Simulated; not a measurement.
# Be2C, PBE: a self-consistent calculation at fixed positions

Program: an electronic-structure code (development build), plane waves with its own PAW datasets. The cell matches entry 9009053 of the Crystallography Open Database, at 1.007 times its volume per atom.

## Input

Lengths are in Å, energies in eV and positions fractional. Keys for the starting density, mixing and convergence are left out.

```yaml
crystal:
  lattice:
    - [0.0, 2.170237, 2.170237]
    - [2.170237, 0.0, 2.170237]
    - [2.170237, 2.170237, 0.0]
  atoms:
    - { symbol: Be, position: [0.25, 0.25, 0.25] }
    - { symbol: Be, position: [0.75, 0.75, 0.75] }
    - { symbol: C, position: [0.0, 0.0, 0.0] }
kpoints:
  mp_grid: { grid: [7, 7, 7], shift: [0.0, 0.0, 0.0] }
magnetization:
  spin_polarized: false
scf:
  occupations: { method: fermi_dirac }
  lower_state_search: "off"
hamiltonian:
  pseudopotentials: { kind: paw }
  xc: pbe
basis:
  ecutwfc: 420
```

## Result

- Free energy: -437.1697 eV per cell, -145.7232 eV per atom (its zero depends on the PAW datasets)
- Energy extrapolated to zero smearing: -437.1697 eV per cell
- Valence electrons: 8
- k-points at the start of the run: 20
- Spin: not polarised

Electrons near each atom are the smooth valence density's integral over a sphere (radii in Å: Be 1.31, C 1.06). The spheres may overlap, only waves up to 11 Å⁻¹ are summed, and the values aren't ionic charges.

| Atom | Electrons |
|---|---|
| Be 1 | 3.12 |
| Be 2 | 3.12 |
| C 3 | 4.16 |

Long-wave Fourier components of the smooth valence density, as its integral over the cell times exp(-iG·r), in electrons:

| h k l | d, Å | Re | Im |
|---|---|---|---|
| 0 0 1 | 2.506 | 2.01 | 0.00 |
| 0 1 0 | 2.506 | 2.01 | 0.00 |
| 1 0 0 | 2.506 | 2.01 | 0.00 |
| 1 1 1 | 2.506 | 2.01 | 0.00 |
| 0 1 1 | 2.170 | 1.16 | 0.00 |
| 1 0 1 | 2.170 | 1.16 | 0.00 |
| 1 1 0 | 2.170 | 1.16 | 0.00 |
| 0 1 -1 | 1.535 | 0.37 | 0.00 |
| 1 0 -1 | 1.535 | 0.37 | 0.00 |
| 1 1 2 | 1.535 | 0.37 | 0.00 |
| 1 2 1 | 1.535 | 0.37 | 0.00 |
| 1 -1 0 | 1.535 | 0.37 | 0.00 |
| 2 1 1 | 1.535 | 0.37 | 0.00 |
| 1 1 -1 | 1.309 | 0.16 | 0.00 |

This state isn't known to be the ground state.
